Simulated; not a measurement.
# V3P3Ti3, r2SCAN: a self-consistent calculation at fixed positions

Program: an electronic-structure code (development build), plane waves with its own PAW datasets. The cell is a known structure type with other elements put in, then strained and with its atoms displaced. It was generated, and needn't be a real material.

## Input

Lengths are in Å, energies in eV and positions fractional. Keys for the starting density, mixing and convergence are left out.

```yaml
crystal:
  lattice:
    - [6.508609, -0.030777, -0.099654]
    - [-3.280958, 5.629217, 0.054067]
    - [-0.051224, 0.002517, 3.289713]
  atoms:
    - { symbol: V, position: [0.264858, 0.005217, 0.00575] }
    - { symbol: V, position: [0.744335, 0.744716, 0.999889] }
    - { symbol: V, position: [0.996531, 0.244192, 0.004196] }
    - { symbol: P, position: [0.331952, 0.677284, 0.96697] }
    - { symbol: P, position: [0.669259, 0.348129, 0.019001] }
    - { symbol: Ti, position: [0.614576, 0.014106, 0.513656] }
    - { symbol: Ti, position: [0.410564, 0.419485, 0.506992] }
    - { symbol: Ti, position: [0.003246, 0.596113, 0.502392] }
    - { symbol: P, position: [0.985414, 0.992428, 0.503508] }
kpoints:
  mp_grid: { grid: [3, 3, 6], shift: [0.5, 0.5, 0.5] }
magnetization:
  spin_polarized: false
scf:
  occupations: { method: fermi_dirac, width: 0.0338 }
  lower_state_search: "off"
hamiltonian:
  pseudopotentials: { kind: paw }
  xc: r2scan
total_charge: 1
basis:
  ecutwfc: 500
```

## Result

- Free energy: -18566.7956 eV per cell, -2062.9773 eV per atom (its zero depends on the PAW datasets)
- Energy extrapolated to zero smearing: -18566.7702 eV per cell
- Valence electrons: 89
- k-points at the start of the run: 27
- Spin: not polarised

Electrons near each atom are the smooth valence density's integral over a sphere (radii in Å: V 1.40, P 1.39, Ti 1.40). The spheres may overlap, only waves up to 11 Å⁻¹ are summed, and the values aren't ionic charges.

| Atom | Electrons |
|---|---|
| V 1 | 12.46 |
| V 2 | 12.70 |
| V 3 | 12.58 |
| P 4 | 5.00 |
| P 5 | 5.03 |
| Ti 6 | 11.08 |
| Ti 7 | 11.02 |
| Ti 8 | 11.06 |
| P 9 | 5.43 |

Long-wave Fourier components of the smooth valence density, as its integral over the cell times exp(-iG·r), in electrons:

| h k l | d, Å | Re | Im |
|---|---|---|---|
| 1 -1 0 | 5.652 | 4.26 | 0.91 |
| 0 1 0 | 5.614 | 4.11 | 0.07 |
| 1 0 0 | 5.606 | 3.82 | 1.75 |
| 0 0 1 | 3.288 | 5.41 | 0.85 |
| 1 -2 0 | 3.257 | -13.9 | -1.96 |
| 2 -1 0 | 3.253 | -14.1 | 3.45 |
| 1 1 0 | 3.231 | -11.0 | -1.28 |
| 1 -1 -1 | 2.877 | 9.92 | -0.52 |
| 1 0 -1 | 2.869 | 8.06 | 0.21 |
| 0 1 1 | 2.839 | 9.20 | -0.24 |
| 0 1 -1 | 2.836 | 10.3 | -0.14 |
| 2 -2 0 | 2.826 | 3.79 | 1.71 |
| 1 -1 1 | 2.809 | 8.17 | -1.15 |
| 0 2 0 | 2.807 | 5.01 | -3.09 |

This state isn't known to be the ground state.
